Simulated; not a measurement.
# Ni4Ge2O8, a composed functional: a self-consistent calculation at fixed positions

Program: an electronic-structure code (development build), plane waves with its own PAW datasets. The cell is a known structure type with other elements put in, at an estimated volume. It was generated, and needn't be a real material.

## Input

Lengths are in Å, energies in eV and positions fractional. Keys for the starting density, mixing and convergence are left out.

```yaml
crystal:
  lattice:
    - [-3.4121168, 3.4121168, 3.14759668]
    - [3.4121168, -3.4121168, 3.14759668]
    - [3.4121168, 3.4121168, -3.14759668]
  atoms:
    - { symbol: Ni, position: [0.375, 0.282, 0.407], spin: 2.0 }
    - { symbol: Ni, position: [0.718, 0.125, 0.093], spin: 2.0 }
    - { symbol: Ni, position: [0.875, 0.968, 0.593], spin: 2.0 }
    - { symbol: Ni, position: [0.032, 0.625, 0.907], spin: 2.0 }
    - { symbol: Ge, position: [0.5, 0.5, 0.0] }
    - { symbol: Ge, position: [0.25, 0.75, 0.5] }
    - { symbol: O, position: [0.6266, 0.4455, 0.7969] }
    - { symbol: O, position: [0.5545, 0.3514, 0.1811] }
    - { symbol: O, position: [0.6486, 0.8297, 0.2031] }
    - { symbol: O, position: [0.1703, 0.3734, 0.8189] }
    - { symbol: O, position: [0.1234, 0.4203, 0.3189] }
    - { symbol: O, position: [0.1955, 0.8766, 0.2969] }
    - { symbol: O, position: [0.1014, 0.8045, 0.6811] }
    - { symbol: O, position: [0.5797, 0.8986, 0.7031] }
kpoints:
  mp_grid: { grid: [4, 4, 4], shift: [0.5, 0.5, 0.5] }
magnetization:
  spin_polarized: true
scf:
  occupations: { method: methfessel_paxton, width: 0.0218 }
hamiltonian:
  pseudopotentials: { kind: paw }
  xc:
    exchange: { pbe: { weight: 1.0, kappa: 0.795, mu: 0.2528 } }
    correlation: { pbe: 1.0 }
basis:
  ecutwfc: 420
```

## Result

- Free energy: -36575.9585 eV per cell, -2612.5685 eV per atom (its zero depends on the PAW datasets)
- Energy extrapolated to zero smearing: -36575.9585 eV per cell
- Valence electrons: 148
- k-points at the start of the run: 11
- Spin: collinear
- Total spin moment of the cell: about 8.0 μB

Electrons near each atom are the smooth valence density's integral over a sphere (radii in Å: Ni 1.38, Ge 1.40, O 0.95). The spheres may overlap, only waves up to 11 Å⁻¹ are summed, and the values aren't ionic charges. The spin moments are the program's own, from other spheres that don't overlap.

| Atom | Electrons | Spin moment, μB |
|---|---|---|
| Ni 1 | 17.97 | 1.51 |
| Ni 2 | 17.97 | 1.51 |
| Ni 3 | 17.97 | 1.51 |
| Ni 4 | 17.97 | 1.51 |
| Ge 5 | 17.99 | 0.01 |
| Ge 6 | 17.99 | 0.01 |
| O 7 | 5.99 | 0.15 |
| O 8 | 5.99 | 0.15 |
| O 9 | 5.99 | 0.15 |
| O 10 | 5.99 | 0.15 |
| O 11 | 5.99 | 0.15 |
| O 12 | 5.99 | 0.15 |
| O 13 | 5.99 | 0.15 |
| O 14 | 5.99 | 0.15 |

Long-wave Fourier components of the smooth valence density, as its integral over the cell times exp(-iG·r), in electrons:

| h k l | d, Å | Re | Im |
|---|---|---|---|
| 0 1 0 | 4.627 | -3.45 | 3.45 |
| 0 1 -1 | 4.627 | -3.45 | -3.45 |
| 1 0 0 | 4.627 | -3.45 | -3.45 |
| 1 0 -1 | 4.627 | -3.45 | 3.45 |
| 1 -1 1 | 3.412 | -14.5 | 0.00 |
| 1 -1 -1 | 3.412 | -14.5 | 0.00 |
| 0 1 -2 | 2.746 | -8.08 | 40.1 |
| 1 0 1 | 2.746 | -8.08 | 40.1 |
| 1 0 -2 | 2.746 | -40.1 | -8.08 |
| 1 -2 0 | 2.746 | -8.08 | 40.1 |
| 1 -2 1 | 2.746 | -40.1 | -8.08 |
| 2 -1 0 | 2.746 | -40.1 | 8.08 |
| 2 -1 -1 | 2.746 | -8.08 | -40.1 |
| 0 1 1 | 2.746 | -40.1 | -8.08 |

This state isn't known to be the ground state.
